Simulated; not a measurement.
# K2In2Te4, PBE0: a self-consistent calculation at fixed positions

Program: an electronic-structure code (development build), plane waves with its own PAW datasets. The cell is strained, with displaced atoms. It was generated, and needn't be a real material.

## Input

Lengths are in Å, energies in eV and positions fractional. Keys for the starting density, mixing and convergence are left out.

```yaml
crystal:
  lattice:
    - [-4.122529, 4.175156, 3.576415]
    - [4.161684, -4.129258, 3.568486]
    - [4.055976, 4.062704, -3.522445]
  atoms:
    - { symbol: K, position: [0.250559, 0.246082, 0.020141] }
    - { symbol: K, position: [0.740801, 0.74189, 0.998255] }
    - { symbol: In, position: [0.700406, 0.23382, 0.501349] }
    - { symbol: In, position: [0.238377, 0.728112, 0.480497] }
    - { symbol: Te, position: [0.191576, 0.336531, 0.507308] }
    - { symbol: Te, position: [0.319091, 0.829927, 0.124889] }
    - { symbol: Te, position: [0.821052, 0.688011, 0.508209] }
    - { symbol: Te, position: [0.713918, 0.227323, 0.892214] }
kpoints:
  mp_grid: { grid: [2, 2, 2], shift: [0, 0, 0] }
magnetization:
  spin_polarized: false
scf:
  occupations: { method: fermi_dirac }
hamiltonian:
  pseudopotentials: { kind: paw }
  xc: pbe0
basis:
  ecutwfc: 420
```

## Result

The hybrid ran on the mesh above. Its free energy and density were then corrected to a 4×4×3 mesh, by adding the change that a PBE run showed between the two meshes.

- Free energy: -42219.3727 eV per cell, -5277.4216 eV per atom (its zero depends on the PAW datasets)
- Valence electrons: 108
- k-points at the start of the run: 8
- Spin: not polarised

Electrons near each atom are the smooth valence density's integral over a sphere (radii in Å: K 1.40, In 1.40, Te 1.40). The spheres may overlap, only waves up to 11 Å⁻¹ are summed, and the values aren't ionic charges.

| Atom | Electrons |
|---|---|
| K 1 | 7.87 |
| K 2 | 7.87 |
| In 3 | 11.50 |
| In 4 | 11.44 |
| Te 5 | 14.21 |
| Te 6 | 14.22 |
| Te 7 | 14.18 |
| Te 8 | 14.20 |

Long-wave Fourier components of the smooth valence density, as the integral over the cell of the density times exp(-iG·r), in electrons:

| h k l | d, Å | Re | Im |
|---|---|---|---|
| 1 -1 0 | 5.865 | -16.4 | -3.15 |
| 0 0 1 | 5.770 | -13.9 | -1.81 |
| 1 0 0 | 5.432 | -0.97 | 0.01 |
| 0 1 0 | 5.421 | -4.25 | -0.68 |
| 0 1 -1 | 5.362 | 1.34 | 1.00 |
| 1 0 -1 | 5.361 | 4.30 | -0.02 |
| 1 -1 1 | 4.118 | -1.40 | 1.29 |
| 1 -1 -1 | 4.108 | -1.69 | -2.69 |
| 1 1 -1 | 3.572 | 14.9 | -12.1 |
| 2 -1 0 | 3.299 | 29.8 | 0.84 |
| 1 -2 0 | 3.292 | -23.3 | -3.99 |
| 1 -2 1 | 3.281 | 27.2 | 2.87 |
| 2 -1 -1 | 3.280 | -32.0 | -2.14 |
| 1 0 1 | 3.278 | -25.8 | 3.78 |

This state isn't known to be the ground state.
